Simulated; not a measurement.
# Au2Ga3Mg3, PBE: a self-consistent calculation at fixed positions

Program: an electronic-structure code (development build), plane waves with its own PAW datasets. The cell is a crystal's, with a point defect. It was generated, and needn't be a real material.

## Input

Lengths are in Å, energies in eV and positions fractional. Keys for the starting density, mixing and convergence are left out.

```yaml
crystal:
  lattice:
    - [7.337988, 0.024974, 0.017406]
    - [-3.647366, 6.365295, 0.00889]
    - [0.00797, 0.009302, 3.363075]
  atoms:
    - { symbol: Au, position: [0.997411, 0.996378, 0.002574] }
    - { symbol: Au, position: [0.659591, 0.32947, 0.500538] }
    - { symbol: Ga, position: [0.283983, 0.998234, 0.512132] }
    - { symbol: Ga, position: [0.716679, 0.718517, 0.488258] }
    - { symbol: Ga, position: [0.006816, 0.295467, 0.487157] }
    - { symbol: Mg, position: [0.619396, 0.002826, 0.007251] }
    - { symbol: Mg, position: [0.394836, 0.390853, 0.990806] }
    - { symbol: Mg, position: [0.996086, 0.615876, 0.002641] }
kpoints:
  mp_grid: { grid: [3, 3, 5], shift: [0.5, 0.0, 0.0] }
magnetization:
  spin_polarized: false
scf:
  occupations: { method: fermi_dirac }
  lower_state_search: "off"
hamiltonian:
  pseudopotentials: { kind: paw }
  xc: pbe
basis:
  ecutwfc: 420
```

## Result

- Free energy: -43421.1827 eV per cell, -5427.6478 eV per atom (its zero depends on the PAW datasets)
- Energy extrapolated to zero smearing: -43421.1305 eV per cell
- Valence electrons: 107
- k-points at the start of the run: 23
- Spin: not polarised

Electrons near each atom are the smooth valence density's integral over a sphere (radii in Å: Au 1.40, Ga 1.40, Mg 1.40). The spheres may overlap, only waves up to 11 Å⁻¹ are summed, and the values aren't ionic charges.

| Atom | Electrons |
|---|---|
| Au 1 | 18.04 |
| Au 2 | 18.00 |
| Ga 3 | 12.01 |
| Ga 4 | 12.03 |
| Ga 5 | 11.97 |
| Mg 6 | 8.92 |
| Mg 7 | 8.92 |
| Mg 8 | 8.92 |

Long-wave Fourier components of the smooth valence density, as its integral over the cell times exp(-iG·r), in electrons:

| h k l | d, Å | Re | Im |
|---|---|---|---|
| 1 0 0 | 6.379 | 9.94 | 14.9 |
| 0 1 0 | 6.378 | 10.3 | -14.0 |
| 1 -1 0 | 6.342 | 10.8 | -15.2 |
| 1 1 0 | 3.690 | 3.14 | -3.99 |
| 2 -1 0 | 3.669 | 2.98 | 7.27 |
| 1 -2 0 | 3.668 | 3.46 | -7.38 |
| 0 0 1 | 3.363 | -6.70 | -0.95 |
| 2 0 0 | 3.190 | 8.87 | -11.3 |
| 0 2 0 | 3.189 | 7.92 | 12.2 |
| 2 -2 0 | 3.171 | 6.76 | 9.73 |
| 1 0 1 | 2.983 | 10.8 | -9.65 |
| 0 1 1 | 2.982 | 9.22 | 10.5 |
| 1 -1 1 | 2.973 | 10.7 | 9.53 |
| 1 -1 -1 | 2.970 | 7.51 | 9.76 |

This state isn't known to be the ground state.
